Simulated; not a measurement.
# PtC6N6K2Ga, r2SCAN: a self-consistent calculation at fixed positions

Program: an electronic-structure code (development build), plane waves with its own PAW datasets. The cell is a crystal's, with a point defect. It was generated, and needn't be a real material.

## Input

Lengths are in Å, energies in eV and positions fractional. Keys for the starting density, mixing and convergence are left out.

```yaml
crystal:
  lattice:
    - [3.864233, 6.708474, -0.019821]
    - [-3.854132, 6.702643, 0.0312]
    - [-0.045972, 0.005919, 7.102209]
  atoms:
    - { symbol: Pt, position: [0.009624, 0.999345, 0.000799] }
    - { symbol: C, position: [0.23541, 0.009768, 0.182342] }
    - { symbol: C, position: [0.762211, 0.219599, 0.172895] }
    - { symbol: C, position: [0.013922, 0.796546, 0.181799] }
    - { symbol: C, position: [0.776021, 0.996248, 0.832818] }
    - { symbol: C, position: [0.005191, 0.214843, 0.812214] }
    - { symbol: C, position: [0.214838, 0.77509, 0.823345] }
    - { symbol: "N", position: [0.353374, 0.998052, 0.291844] }
    - { symbol: "N", position: [0.647266, 0.347039, 0.282898] }
    - { symbol: "N", position: [0.015912, 0.64018, 0.285949] }
    - { symbol: "N", position: [0.666809, 0.992422, 0.708185] }
    - { symbol: "N", position: [0.002556, 0.345963, 0.704536] }
    - { symbol: "N", position: [0.331974, 0.661376, 0.721572] }
    - { symbol: K, position: [0.327632, 0.333878, 0.494948] }
    - { symbol: K, position: [0.672618, 0.677449, 0.498547] }
    - { symbol: Ga, position: [9.4e-05, 0.075757, 0.481913] }
kpoints:
  mp_grid: { grid: [3, 3, 3], shift: [0.0, 0.5, 0.0] }
magnetization:
  spin_polarized: false
scf:
  occupations: { method: fermi_dirac }
  lower_state_search: "off"
hamiltonian:
  pseudopotentials: { kind: paw }
  xc: r2scan
total_charge: 1
basis:
  ecutwfc: 500
```

## Result

- Free energy: -23227.3881 eV per cell, -1451.7118 eV per atom (its zero depends on the PAW datasets)
- Energy extrapolated to zero smearing: -23227.3881 eV per cell
- Valence electrons: 102
- k-points at the start of the run: 14
- Spin: not polarised

Electrons near each atom are the smooth valence density's integral over a sphere (radii in Å: Pt 1.40, C 1.06, N 1.02, K 1.40, Ga 1.40). The spheres may overlap, only waves up to 11 Å⁻¹ are summed, and the values aren't ionic charges.

| Atom | Electrons |
|---|---|
| Pt 1 | 17.22 |
| C 2 | 4.52 |
| C 3 | 4.28 |
| C 4 | 3.85 |
| C 5 | 4.26 |
| C 6 | 4.23 |
| C 7 | 4.61 |
| N 8 | 5.27 |
| N 9 | 5.09 |
| N 10 | 4.72 |
| N 11 | 5.09 |
| N 12 | 5.05 |
| N 13 | 5.28 |
| K 14 | 7.80 |
| K 15 | 7.79 |
| Ga 16 | 11.53 |

Long-wave Fourier components of the smooth valence density, as its integral over the cell times exp(-iG·r), in electrons:

| h k l | d, Å | Re | Im |
|---|---|---|---|
| 0 0 1 | 7.102 | -8.50 | -1.83 |
| 1 1 0 | 6.705 | 25.9 | -4.84 |
| 1 0 0 | 6.694 | 28.3 | -1.92 |
| 0 1 0 | 6.685 | 27.5 | -4.93 |
| 0 1 1 | 4.897 | 13.7 | 4.03 |
| 1 0 -1 | 4.897 | 13.8 | -0.98 |
| 1 1 1 | 4.880 | 16.7 | 3.44 |
| 1 1 -1 | 4.872 | 17.5 | 5.40 |
| 1 0 1 | 4.846 | 12.7 | -0.38 |
| 0 1 -1 | 4.838 | 16.6 | 5.93 |
| 2 1 0 | 3.871 | 19.5 | -6.18 |
| 1 2 0 | 3.866 | 16.0 | -9.15 |
| 1 -1 0 | 3.859 | 18.7 | 4.50 |
| 0 0 2 | 3.551 | 3.72 | 2.44 |

This state isn't known to be the ground state.
